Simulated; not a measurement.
# O5Sr2CuTe, PBE: a self-consistent calculation at fixed positions

Program: an electronic-structure code (development build), plane waves with its own PAW datasets. The cell is a crystal's, with a point defect. It was generated, and needn't be a real material.

## Input

Lengths are in Å, energies in eV and positions fractional. Keys for the starting density, mixing and convergence are left out.

```yaml
crystal:
  lattice:
    - [0.028537, 5.324418, -0.042363]
    - [5.353285, 0.028537, 0.004227]
    - [2.687616, 2.709498, -4.199403]
  atoms:
    - { symbol: O, position: [0.203669, 0.288911, 0.996938] }
    - { symbol: O, position: [0.305632, 0.79248, 0.008922] }
    - { symbol: O, position: [0.686818, 0.18061, 0.029638] }
    - { symbol: O, position: [0.296703, 0.285913, 0.433472] }
    - { symbol: O, position: [0.71513, 0.709663, 0.552672] }
    - { symbol: Sr, position: [0.732754, 0.257569, 0.496177] }
    - { symbol: Sr, position: [0.250122, 0.749042, 0.494875] }
    - { symbol: Cu, position: [0.030449, 0.008244, 0.966464] }
    - { symbol: Te, position: [0.502978, 0.500545, 0.998837] }
kpoints:
  mp_grid: { grid: [4, 4, 4], shift: [0.5, 0.0, 0.5] }
magnetization:
  spin_polarized: false
scf:
  occupations: { method: fermi_dirac, width: 0.058 }
  lower_state_search: "off"
hamiltonian:
  pseudopotentials: { kind: paw }
  xc: pbe
basis:
  ecutwfc: 420
```

## Result

- Free energy: -23532.1842 eV per cell, -2614.6871 eV per atom (its zero depends on the PAW datasets)
- Energy extrapolated to zero smearing: -23532.1740 eV per cell
- Valence electrons: 85
- k-points at the start of the run: 32
- Spin: not polarised

Electrons near each atom are the smooth valence density's integral over a sphere (radii in Å: O 0.95, Sr 1.40, Cu 1.40, Te 1.40). The spheres may overlap, only waves up to 11 Å⁻¹ are summed, and the values aren't ionic charges.

| Atom | Electrons |
|---|---|
| O 1 | 5.76 |
| O 2 | 5.81 |
| O 3 | 5.76 |
| O 4 | 5.83 |
| O 5 | 5.77 |
| Sr 6 | 8.08 |
| Sr 7 | 8.09 |
| Cu 8 | 19.04 |
| Te 9 | 15.53 |

Long-wave Fourier components of the smooth valence density, as its integral over the cell times exp(-iG·r), in electrons:

| h k l | d, Å | Re | Im |
|---|---|---|---|
| 1 0 1 | 4.523 | 2.43 | -4.23 |
| 0 1 0 | 4.511 | 4.08 | -5.70 |
| 0 1 1 | 4.505 | 5.22 | -2.87 |
| 1 0 0 | 4.458 | -1.47 | -8.00 |
| 0 0 1 | 4.180 | 20.7 | 1.55 |
| 1 1 1 | 3.795 | 27.9 | -1.68 |
| 1 -1 0 | 3.755 | 19.2 | -0.58 |
| 1 1 2 | 2.824 | 25.4 | 1.30 |
| 1 -1 1 | 2.811 | 18.4 | 5.72 |
| 1 1 0 | 2.796 | 25.2 | -2.63 |
| 1 -1 -1 | 2.776 | 17.5 | -2.33 |
| 0 2 1 | 2.676 | 27.9 | 3.52 |
| 2 0 1 | 2.662 | 28.0 | -3.73 |
| 1 0 2 | 2.485 | 7.88 | 0.02 |

This state isn't known to be the ground state.
